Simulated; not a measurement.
# I2Sr2H2, a composed functional: a self-consistent calculation at fixed positions

Program: an electronic-structure code (development build), plane waves with its own PAW datasets. The cell is a known structure type with other elements put in, at an estimated volume. It was generated, and needn't be a real material.

## Input

Lengths are in Å, energies in eV and positions fractional. Keys for the starting density, mixing and convergence are left out.

```yaml
crystal:
  lattice:
    - [4.655344, 0.0, 0.0]
    - [0.0, 4.655344, 0.0]
    - [0.0, 0.0, 7.652296]
  atoms:
    - { symbol: I, position: [0.25, 0.25, 0.6578] }
    - { symbol: I, position: [0.75, 0.75, 0.3422] }
    - { symbol: Sr, position: [0.25, 0.25, 0.1767] }
    - { symbol: Sr, position: [0.75, 0.75, 0.8233] }
    - { symbol: H, position: [0.75, 0.25, 0.0] }
    - { symbol: H, position: [0.25, 0.75, 0.0] }
kpoints:
  mp_grid: { grid: [2, 2, 1], shift: [0, 0, 0] }
magnetization:
  spin_polarized: false
scf:
  occupations: { method: gaussian, width: 0.1592 }
hamiltonian:
  pseudopotentials: { kind: paw }
  xc: { exchange: pbesol, correlation: pbesol, exx: { coeff: 0.448 } }
basis:
  ecutwfc: 420
```

## Result

The hybrid ran on the mesh above. Its free energy and density were then corrected to a 4×4×3 mesh, by adding the change that a PBEsol run showed between the two meshes.

- Free energy: -22045.2426 eV per cell, -3674.2071 eV per atom (its zero depends on the PAW datasets)
- Valence electrons: 56
- k-points at the start of the run: 3
- Spin: not polarised

Electrons near each atom are the smooth valence density's integral over a sphere (radii in Å: I 1.40, Sr 1.40, H 0.66). The spheres may overlap, only waves up to 11 Å⁻¹ are summed, and the values aren't ionic charges.

| Atom | Electrons |
|---|---|
| I 1 | 15.15 |
| I 2 | 15.15 |
| Sr 3 | 7.91 |
| Sr 4 | 7.91 |
| H 5 | 0.61 |
| H 6 | 0.61 |

Long-wave Fourier components of the smooth valence density, as its integral over the cell times exp(-iG·r), in electrons:

| h k l | d, Å | Re | Im |
|---|---|---|---|
| 0 0 1 | 7.652 | -7.44 | 0.00 |
| 0 1 1 | 3.977 | 10.1 | 0.00 |
| 0 1 -1 | 3.977 | -10.1 | 0.00 |
| 1 0 1 | 3.977 | 10.1 | 0.00 |
| 1 0 -1 | 3.977 | -10.1 | 0.00 |
| 0 0 2 | 3.826 | -14.8 | 0.00 |
| 1 1 0 | 3.292 | -30.2 | 0.00 |
| 1 -1 0 | 3.292 | 30.2 | 0.00 |
| 1 1 1 | 3.024 | 8.67 | 0.00 |
| 1 1 -1 | 3.024 | 8.67 | 0.00 |
| 1 -1 1 | 3.024 | -8.67 | 0.00 |
| 1 -1 -1 | 3.024 | -8.67 | 0.00 |
| 0 1 2 | 2.956 | -25.5 | 0.00 |
| 0 1 -2 | 2.956 | 25.5 | 0.00 |

This state isn't known to be the ground state.
